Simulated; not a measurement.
# Pd3LuB, r2SCAN: a self-consistent calculation at fixed positions

Program: an electronic-structure code (development build), plane waves with its own PAW datasets. The cell is strained, with displaced atoms. It was generated, and needn't be a real material.

## Input

Lengths are in Å, energies in eV and positions fractional. Keys for the starting density, mixing and convergence are left out.

```yaml
crystal:
  lattice:
    - [4.21325, -0.017347, 0.025485]
    - [-0.017347, 4.137092, -0.038143]
    - [0.025485, -0.038143, 4.151505]
  atoms:
    - { symbol: Pd, position: [0.028603, 0.484339, 0.491866] }
    - { symbol: Pd, position: [0.465284, 0.00903, 0.488335] }
    - { symbol: Pd, position: [0.527182, 0.479756, 0.007564] }
    - { symbol: Lu, position: [0.011544, 0.974982, 0.996519] }
    - { symbol: B, position: [0.475511, 0.50999, 0.477257] }
kpoints:
  mp_grid: { grid: [4, 4, 4], shift: [0.5, 0.0, 0.0] }
magnetization:
  spin_polarized: false
scf:
  occupations: { method: cold, width: 0.0133 }
  lower_state_search: "off"
hamiltonian:
  pseudopotentials: { kind: paw }
  xc: r2scan
basis:
  ecutwfc: 500
```

## Result

- Free energy: -35859.9779 eV per cell, -7171.9956 eV per atom (its zero depends on the PAW datasets)
- Energy extrapolated to zero smearing: -35859.9779 eV per cell
- Valence electrons: 82
- k-points at the start of the run: 32
- Spin: not polarised

Electrons near each atom are the smooth valence density's integral over a sphere (radii in Å: Pd 1.40, Lu 1.40, B 1.15). The spheres may overlap, only waves up to 11 Å⁻¹ are summed, and the values aren't ionic charges.

| Atom | Electrons |
|---|---|
| Pd 1 | 17.73 |
| Pd 2 | 17.72 |
| Pd 3 | 17.69 |
| Lu 4 | 22.88 |
| B 5 | 3.55 |

Long-wave Fourier components of the smooth valence density, as its integral over the cell times exp(-iG·r), in electrons:

| h k l | d, Å | Re | Im |
|---|---|---|---|
| 1 0 0 | 4.213 | 4.10 | -5.02 |
| 0 0 1 | 4.151 | 3.89 | -2.30 |
| 0 1 0 | 4.136 | 3.76 | -0.74 |
| 1 0 1 | 2.975 | 6.58 | 6.94 |
| 1 -1 0 | 2.964 | 6.66 | -6.94 |
| 0 1 -1 | 2.957 | 6.84 | 2.03 |
| 1 1 0 | 2.940 | 6.86 | 0.12 |
| 1 0 -1 | 2.939 | 6.94 | 4.16 |
| 0 1 1 | 2.904 | 6.35 | 3.71 |
| 1 -1 1 | 2.437 | 41.0 | -5.59 |
| 1 1 -1 | 2.404 | 42.0 | 0.58 |
| 1 1 1 | 2.394 | 41.6 | 2.34 |
| 1 -1 -1 | 2.388 | 40.4 | -7.20 |
| 2 0 0 | 2.107 | 35.8 | -3.84 |

This state isn't known to be the ground state.
